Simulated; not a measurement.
# AsBN4, PBE: a self-consistent calculation at fixed positions

Program: an electronic-structure code (development build), plane waves with its own PAW datasets. The cell is a known structure type with other elements put in, at an estimated volume. It was generated, and needn't be a real material.

## Input

Lengths are in Å, energies in eV and positions fractional. Keys for the starting density, mixing and convergence are left out.

```yaml
crystal:
  lattice:
    - [0.0, 4.476212, 0.0]
    - [4.476212, 0.0, 0.0]
    - [2.238106, 2.238106, -3.430523]
  atoms:
    - { symbol: As, position: [0.0, 0.0, 0.0] }
    - { symbol: B, position: [0.75, 0.25, 0.5] }
    - { symbol: "N", position: [0.391, 0.269, 0.738] }
    - { symbol: "N", position: [0.731, 0.129, 0.262] }
    - { symbol: "N", position: [0.871, 0.993, 0.738] }
    - { symbol: "N", position: [0.007, 0.609, 0.262] }
kpoints:
  mp_grid: { grid: [5, 5, 5], shift: [0.0, 0.0, 0.0] }
magnetization:
  spin_polarized: false
scf:
  occupations: { method: fermi_dirac }
  lower_state_search: "off"
hamiltonian:
  pseudopotentials: { kind: paw }
  xc: pbe
basis:
  ecutwfc: 420
```

## Result

- Free energy: -6537.6326 eV per cell, -1089.6054 eV per atom (its zero depends on the PAW datasets)
- Energy extrapolated to zero smearing: -6537.5411 eV per cell
- Valence electrons: 38
- k-points at the start of the run: 21
- Spin: not polarised

Electrons near each atom are the smooth valence density's integral over a sphere (radii in Å: As 1.40, B 1.15, N 1.02). The spheres may overlap, only waves up to 11 Å⁻¹ are summed, and the values aren't ionic charges.

| Atom | Electrons |
|---|---|
| As 1 | 17.93 |
| B 2 | 4.88 |
| N 3 | 5.20 |
| N 4 | 5.20 |
| N 5 | 5.20 |
| N 6 | 5.20 |

Long-wave Fourier components of the smooth valence density, as its integral over the cell times exp(-iG·r), in electrons:

| h k l | d, Å | Re | Im |
|---|---|---|---|
| 0 1 0 | 3.749 | 14.2 | -5.71 |
| 0 1 1 | 3.749 | 14.2 | 5.71 |
| 1 0 0 | 3.749 | 14.2 | 5.71 |
| 1 0 1 | 3.749 | 14.2 | -5.71 |
| 0 0 1 | 3.430 | 8.03 | 0.00 |
| 1 1 1 | 3.165 | 8.26 | 0.00 |
| 1 -1 0 | 3.165 | 8.26 | 0.00 |
| 1 1 0 | 2.326 | 9.14 | 8.01 |
| 1 1 2 | 2.326 | 9.14 | -8.01 |
| 1 -1 1 | 2.326 | 9.14 | 8.01 |
| 1 -1 -1 | 2.326 | 9.14 | -8.01 |
| 0 2 1 | 2.238 | 3.06 | 0.00 |
| 2 0 1 | 2.238 | 3.06 | 0.00 |
| 0 1 2 | 2.037 | 5.39 | 1.35 |

This state isn't known to be the ground state.
